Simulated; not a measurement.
# Ga2Cu, a composed functional: a self-consistent calculation at fixed positions

Program: an electronic-structure code (development build), plane waves with its own PAW datasets. The cell is strained, with displaced atoms. It was generated, and needn't be a real material.

## Input

Lengths are in Å, energies in eV and positions fractional. Keys for the starting density, mixing and convergence are left out.

```yaml
crystal:
  lattice:
    - [2.79594, 0.00757, 0.023559]
    - [0.00757, 2.771919, -0.046598]
    - [0.048609, -0.096144, 5.69704]
  atoms:
    - { symbol: Ga, position: [0.481004, 0.482971, 0.312367], spin: 0.0 }
    - { symbol: Ga, position: [0.540634, 0.58002, 0.743856], spin: 0.0 }
    - { symbol: Cu, position: [0.926876, 0.02574, 0.98448], spin: 1.0 }
kpoints:
  mp_grid: { grid: [4, 4, 2], shift: [0, 0, 0] }
magnetization:
  spin_polarized: true
scf:
  occupations: { method: fermi_dirac, width: 0.0105 }
hamiltonian:
  pseudopotentials: { kind: paw }
  xc: { exchange: pbe, correlation: pbe, exx: { coeff: 0.154 } }
basis:
  ecutwfc: 420
```

## Result

The hybrid ran on the mesh above. Its free energy and density were then corrected to a 6×6×3 mesh, by adding the change that a PBE run showed between the two meshes.

- Free energy: -14190.8945 eV per cell, -4730.2982 eV per atom (its zero depends on the PAW datasets)
- Valence electrons: 45
- k-points at the start of the run: 20
- Spin: collinear, with every site's spin moment under 0.01 μB

Electrons near each atom are the smooth valence density's integral over a sphere (radii in Å: Ga 1.40, Cu 1.40). The spheres may overlap, only waves up to 11 Å⁻¹ are summed, and the values aren't ionic charges.

| Atom | Electrons |
|---|---|
| Ga 1 | 12.05 |
| Ga 2 | 12.44 |
| Cu 3 | 19.00 |

Long-wave Fourier components of the smooth valence density, as its integral over the cell times exp(-iG·r), in electrons:

| h k l | d, Å | Re | Im |
|---|---|---|---|
| 0 0 1 | 5.694 | 12.6 | 2.59 |
| 0 0 2 | 2.847 | -1.02 | 8.32 |
| 1 0 0 | 2.796 | -4.47 | 7.46 |
| 0 1 0 | 2.771 | -2.37 | 1.01 |
| 1 0 1 | 2.527 | 11.8 | 6.99 |
| 0 1 -1 | 2.525 | 21.1 | -3.60 |
| 1 0 -1 | 2.493 | 18.7 | 5.41 |
| 0 1 1 | 2.459 | 11.8 | -0.29 |
| 0 1 -2 | 2.020 | 20.9 | -2.41 |
| 1 0 2 | 2.012 | 21.3 | 1.44 |
| 1 0 -2 | 1.978 | 21.6 | 6.06 |
| 1 1 0 | 1.974 | 22.4 | 0.13 |
| 1 -1 0 | 1.962 | 22.6 | 8.26 |
| 0 1 2 | 1.953 | 22.5 | -6.64 |

This state isn't known to be the ground state.
